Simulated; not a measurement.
# CsF6Nb, LDA: a self-consistent calculation at fixed positions

Program: an electronic-structure code (development build), plane waves with its own PAW datasets. The cell matches entry 1535197 of the Crystallography Open Database, at 0.969 times its volume per atom.

## Input

Lengths are in Å, energies in eV and positions fractional. Keys for the starting density, mixing and convergence are left out.

```yaml
crystal:
  lattice:
    - [3.89212733, 2.24712214, 2.69239615]
    - [-3.89212733, 2.24712214, 2.69239615]
    - [0.0, -4.49424428, 2.69239615]
  atoms:
    - { symbol: Cs, position: [0.0, 0.0, 0.0] }
    - { symbol: F, position: [0.208, 0.5809, 0.3068] }
    - { symbol: F, position: [0.3068, 0.208, 0.5809] }
    - { symbol: F, position: [0.5809, 0.3068, 0.208] }
    - { symbol: F, position: [0.792, 0.4191, 0.6932] }
    - { symbol: F, position: [0.6932, 0.792, 0.4191] }
    - { symbol: F, position: [0.4191, 0.6932, 0.792] }
    - { symbol: Nb, position: [0.5, 0.5, 0.5] }
kpoints:
  mp_grid: { grid: [4, 4, 4], shift: [0.5, 0.5, 0.5] }
magnetization:
  spin_polarized: false
scf:
  occupations: { method: gaussian, width: 0.0371 }
  lower_state_search: "off"
hamiltonian:
  pseudopotentials: { kind: paw }
  xc: lda
basis:
  ecutwfc: 420
```

## Result

- Free energy: -14718.4412 eV per cell, -1839.8052 eV per atom (its zero depends on the PAW datasets)
- Energy extrapolated to zero smearing: -14718.4412 eV per cell
- Valence electrons: 64
- k-points at the start of the run: 12
- Spin: not polarised

Electrons near each atom are the smooth valence density's integral over a sphere (radii in Å: Cs 1.40, F 0.96, Nb 1.40). The spheres may overlap, only waves up to 11 Å⁻¹ are summed, and the values aren't ionic charges.

| Atom | Electrons |
|---|---|
| Cs 1 | 6.67 |
| F 2 | 6.74 |
| F 3 | 6.74 |
| F 4 | 6.74 |
| F 5 | 6.74 |
| F 6 | 6.74 |
| F 7 | 6.74 |
| Nb 8 | 13.00 |

Long-wave Fourier components of the smooth valence density, as its integral over the cell times exp(-iG·r), in electrons:

| h k l | d, Å | Re | Im |
|---|---|---|---|
| 0 0 1 | 5.176 | -16.3 | 0.00 |
| 0 1 0 | 5.176 | -16.3 | 0.00 |
| 1 0 0 | 5.176 | -16.3 | 0.00 |
| 1 0 -1 | 3.892 | 12.3 | 0.00 |
| 0 1 -1 | 3.892 | 12.3 | 0.00 |
| 1 -1 0 | 3.892 | 12.3 | 0.00 |
| 1 0 1 | 3.465 | 11.5 | 0.00 |
| 0 1 1 | 3.465 | 11.5 | 0.00 |
| 1 1 0 | 3.465 | 11.5 | 0.00 |
| 1 1 -1 | 3.111 | -9.22 | 0.00 |
| 1 -1 1 | 3.111 | -9.22 | 0.00 |
| 1 -1 -1 | 3.111 | -9.22 | 0.00 |
| 1 1 1 | 2.692 | 21.8 | 0.00 |
| 0 0 2 | 2.588 | -3.24 | 0.00 |

This state isn't known to be the ground state.
